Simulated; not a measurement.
# V4Cl12, PBE: a self-consistent calculation at fixed positions

Program: an electronic-structure code (development build), plane waves with its own PAW datasets. The cell matches entry 1536707 of the Crystallography Open Database, at 1.042 times its volume per atom.

## Input

Lengths are in Å, energies in eV and positions fractional. Keys for the starting density, mixing and convergence are left out.

```yaml
crystal:
  lattice:
    - [0.0, 3.51923581, 11.72057952]
    - [6.09551246, 0.0, 0.0]
    - [0.0, -3.51924595, 5.86028976]
  atoms:
    - { symbol: V, position: [0.3333, 0.0, 0.3333], spin: 2.0 }
    - { symbol: V, position: [0.8333, 0.5, 0.3333], spin: 2.0 }
    - { symbol: V, position: [0.1667, 0.5, 0.6667], spin: 2.0 }
    - { symbol: V, position: [0.6667, 0.0, 0.6667], spin: 2.0 }
    - { symbol: Cl, position: [0.24465, 0.83335, 0.7447] }
    - { symbol: Cl, position: [0.74465, 0.33335, 0.7447] }
    - { symbol: Cl, position: [0.41135, 0.33335, 0.4113] }
    - { symbol: Cl, position: [0.91135, 0.83335, 0.4113] }
    - { symbol: Cl, position: [0.078, 0.3333, 0.078] }
    - { symbol: Cl, position: [0.578, 0.8333, 0.078] }
    - { symbol: Cl, position: [0.25535, 0.66665, 0.2553] }
    - { symbol: Cl, position: [0.75535, 0.16665, 0.2553] }
    - { symbol: Cl, position: [0.08865, 0.16665, 0.5887] }
    - { symbol: Cl, position: [0.58865, 0.66665, 0.5887] }
    - { symbol: Cl, position: [0.422, 0.1667, 0.922] }
    - { symbol: Cl, position: [0.922, 0.6667, 0.922] }
kpoints:
  mp_grid: { grid: [2, 3, 4], shift: [0.5, 0.0, 0.0] }
magnetization:
  spin_polarized: true
scf:
  occupations: { method: fermi_dirac }
hamiltonian:
  pseudopotentials: { kind: paw }
  xc: pbe
basis:
  ecutwfc: 420
```

## Result

- Free energy: -24623.1570 eV per cell, -1538.9473 eV per atom (its zero depends on the PAW datasets)
- Energy extrapolated to zero smearing: -24622.9158 eV per cell
- Valence electrons: 136
- k-points at the start of the run: 12
- Spin: collinear
- Total spin moment of the cell: about 8.0 μB

Electrons near each atom are the smooth valence density's integral over a sphere (radii in Å: V 1.40, Cl 1.28). The spheres may overlap, only waves up to 11 Å⁻¹ are summed, and the values aren't ionic charges. The spin moments are the program's own, from other spheres that don't overlap.

| Atom | Electrons | Spin moment, μB |
|---|---|---|
| V 1 | 11.93 | 1.77 |
| V 2 | 11.93 | 1.77 |
| V 3 | 11.93 | 1.77 |
| V 4 | 11.93 | 1.77 |
| Cl 5 | 6.20 | -0.03 |
| Cl 6 | 6.20 | -0.03 |
| Cl 7 | 6.20 | -0.03 |
| Cl 8 | 6.20 | -0.03 |
| Cl 9 | 6.20 | -0.03 |
| Cl 10 | 6.20 | -0.03 |
| Cl 11 | 6.20 | -0.03 |
| Cl 12 | 6.20 | -0.03 |
| Cl 13 | 6.20 | -0.03 |
| Cl 14 | 6.20 | -0.03 |
| Cl 15 | 6.20 | -0.03 |
| Cl 16 | 6.20 | -0.03 |

Long-wave Fourier components of the smooth valence density, as its integral over the cell times exp(-iG·r), in electrons:

| h k l | d, Å | Re | Im |
|---|---|---|---|
| 2 0 1 | 5.860 | 51.7 | 0.00 |
| 1 1 0 | 5.056 | -21.3 | 0.00 |
| 1 -1 0 | 5.056 | -21.3 | 0.00 |
| 0 0 1 | 5.056 | -21.3 | 0.00 |
| 1 1 1 | 4.526 | -20.4 | 0.00 |
| 1 -1 1 | 4.526 | -20.4 | 0.00 |
| 2 0 0 | 4.526 | -20.4 | 0.00 |
| 2 0 2 | 3.378 | -17.6 | 0.00 |
| 3 1 1 | 3.378 | -17.6 | 0.00 |
| 3 -1 1 | 3.378 | -17.6 | 0.00 |
| 0 2 0 | 3.048 | 11.9 | 0.00 |
| 1 1 -1 | 3.048 | 11.9 | 0.00 |
| 1 -1 -1 | 3.048 | 11.9 | 0.00 |
| 4 0 2 | 2.930 | -6.89 | 0.00 |

This state isn't known to be the ground state.
